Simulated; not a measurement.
# Ir2Nd, PBE +U: a self-consistent calculation at fixed positions

Program: an electronic-structure code (development build), plane waves with its own PAW datasets. The cell is a known structure type with other elements put in, at an estimated volume. It was generated, and needn't be a real material.

## Input

Lengths are in Å, energies in eV and positions fractional. Keys for the starting density, mixing and convergence are left out.

```yaml
crystal:
  lattice:
    - [2.04791178, 3.54708693, 0.0]
    - [-2.04791178, 3.54708693, 0.0]
    - [0.0, 0.0, 3.96136507]
  atoms:
    - { symbol: Ir, position: [0.3333, 0.3334, 0.5], spin: 1.0 }
    - { symbol: Ir, position: [0.6666, 0.6667, 0.5], spin: 1.0 }
    - { symbol: Nd, position: [0.0, 0.0, 0.0], spin: 3.0 }
kpoints:
  mp_grid: { grid: [5, 5, 5], shift: [0.0, 0.0, 0.5] }
magnetization:
  spin_polarized: true
scf:
  occupations: { method: fermi_dirac, width: 0.0107 }
hamiltonian:
  pseudopotentials: { kind: paw }
  xc: pbe
  hubbard:
    projectors: all-electron-ortho-atomic
    sites: [{ species: Nd, l: f, u_eff: 2.11 }]
basis:
  ecutwfc: 420
```

## Result

- Free energy: -31201.9420 eV per cell, -10400.6473 eV per atom (its zero depends on the PAW datasets)
- Energy extrapolated to zero smearing: -31201.9410 eV per cell
- Valence electrons: 48
- k-points at the start of the run: 63 (the crystal's symmetry wasn't imposed)
- Spin: collinear
- Total spin moment of the cell: about 3.0 μB

Electrons near each atom are the smooth valence density's integral over a sphere (radii in Å: Ir 1.40, Nd 1.40). The spheres may overlap, only waves up to 11 Å⁻¹ are summed, and the values aren't ionic charges. The spin moments are the program's own, from other spheres that don't overlap.

| Atom | Electrons | Spin moment, μB |
|---|---|---|
| Ir 1 | 16.52 | -0.05 |
| Ir 2 | 16.52 | -0.05 |
| Nd 3 | 11.62 | 3.03 |

Eigenvalues of the Hubbard occupation matrices (spin up; spin down):

- Nd 3 4f: 0.02 0.03 0.04 0.05 0.99 0.99 1.00; 0.00 0.01 0.01 0.02 0.02 0.02 0.02

Long-wave Fourier components of the smooth valence density, as the integral over the cell of the density times exp(-iG·r), in electrons:

| h k l | d, Å | Re | Im |
|---|---|---|---|
| 0 0 1 | 3.961 | -16.0 | 0.00 |
| 1 0 0 | 3.547 | -3.57 | 0.00 |
| 0 1 0 | 3.547 | -3.57 | 0.00 |
| 1 1 0 | 3.547 | -3.56 | 0.00 |
| 0 1 1 | 2.643 | 14.1 | 0.00 |
| 0 1 -1 | 2.643 | 14.1 | 0.00 |
| 1 0 1 | 2.643 | 14.1 | 0.00 |
| 1 0 -1 | 2.643 | 14.1 | 0.00 |
| 1 1 1 | 2.643 | 14.1 | 0.00 |
| 1 1 -1 | 2.643 | 14.1 | 0.00 |
| 1 -1 0 | 2.048 | 15.2 | 0.01 |
| 1 2 0 | 2.048 | 15.2 | 0.00 |
| 2 1 0 | 2.048 | 15.2 | 0.00 |
| 0 0 2 | 1.981 | 14.0 | 0.00 |

This state isn't known to be the ground state. An open f shell has many self-consistent states, and a run often ends in a higher one.
